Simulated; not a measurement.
# LaTe, PBEsol: a self-consistent calculation at fixed positions

Program: an electronic-structure code (development build), plane waves with its own PAW datasets. The cell matches entry 1538161 of the Crystallography Open Database, at 0.987 times its volume per atom.

## Input

Lengths are in Å, energies in eV and positions fractional. Keys for the starting density, mixing and convergence are left out.

```yaml
crystal:
  lattice:
    - [0.0, 3.20019195, 3.20019195]
    - [3.20019195, 0.0, 3.20019195]
    - [3.20019195, 3.20019195, 0.0]
  atoms:
    - { symbol: La, position: [0.0, 0.0, 0.0] }
    - { symbol: Te, position: [0.5, 0.5, 0.5] }
kpoints:
  mp_grid: { grid: [5, 5, 5], shift: [0.0, 0.0, 0.0] }
magnetization:
  spin_polarized: false
scf:
  occupations: { method: gaussian, width: 0.0558 }
  lower_state_search: "off"
hamiltonian:
  pseudopotentials: { kind: paw }
  xc: pbesol
basis:
  ecutwfc: 420
```

## Result

- Free energy: -13066.0013 eV per cell, -6533.0006 eV per atom (its zero depends on the PAW datasets)
- Energy extrapolated to zero smearing: -13065.9975 eV per cell
- Valence electrons: 27
- k-points at the start of the run: 10
- Spin: not polarised

Electrons near each atom are the smooth valence density's integral over a sphere (radii in Å: La 1.40, Te 1.40). The spheres may overlap, only waves up to 11 Å⁻¹ are summed, and the values aren't ionic charges.

| Atom | Electrons |
|---|---|
| La 1 | 8.22 |
| Te 2 | 14.27 |

Long-wave Fourier components of the smooth valence density, as its integral over the cell times exp(-iG·r), in electrons:

| h k l | d, Å | Re | Im |
|---|---|---|---|
| 0 0 1 | 3.695 | -5.66 | 0.00 |
| 0 1 0 | 3.695 | -5.66 | 0.00 |
| 1 0 0 | 3.695 | -5.66 | 0.00 |
| 1 1 1 | 3.695 | -5.66 | 0.00 |
| 0 1 1 | 3.200 | 14.3 | 0.00 |
| 1 0 1 | 3.200 | 14.3 | 0.00 |
| 1 1 0 | 3.200 | 14.3 | 0.00 |
| 0 1 -1 | 2.263 | 9.15 | 0.00 |
| 1 0 -1 | 2.263 | 9.15 | 0.00 |
| 1 1 2 | 2.263 | 9.15 | 0.00 |
| 1 2 1 | 2.263 | 9.15 | 0.00 |
| 1 -1 0 | 2.263 | 9.15 | 0.00 |
| 2 1 1 | 2.263 | 9.15 | 0.00 |
| 0 1 2 | 1.930 | -4.39 | 0.00 |

This state isn't known to be the ground state.
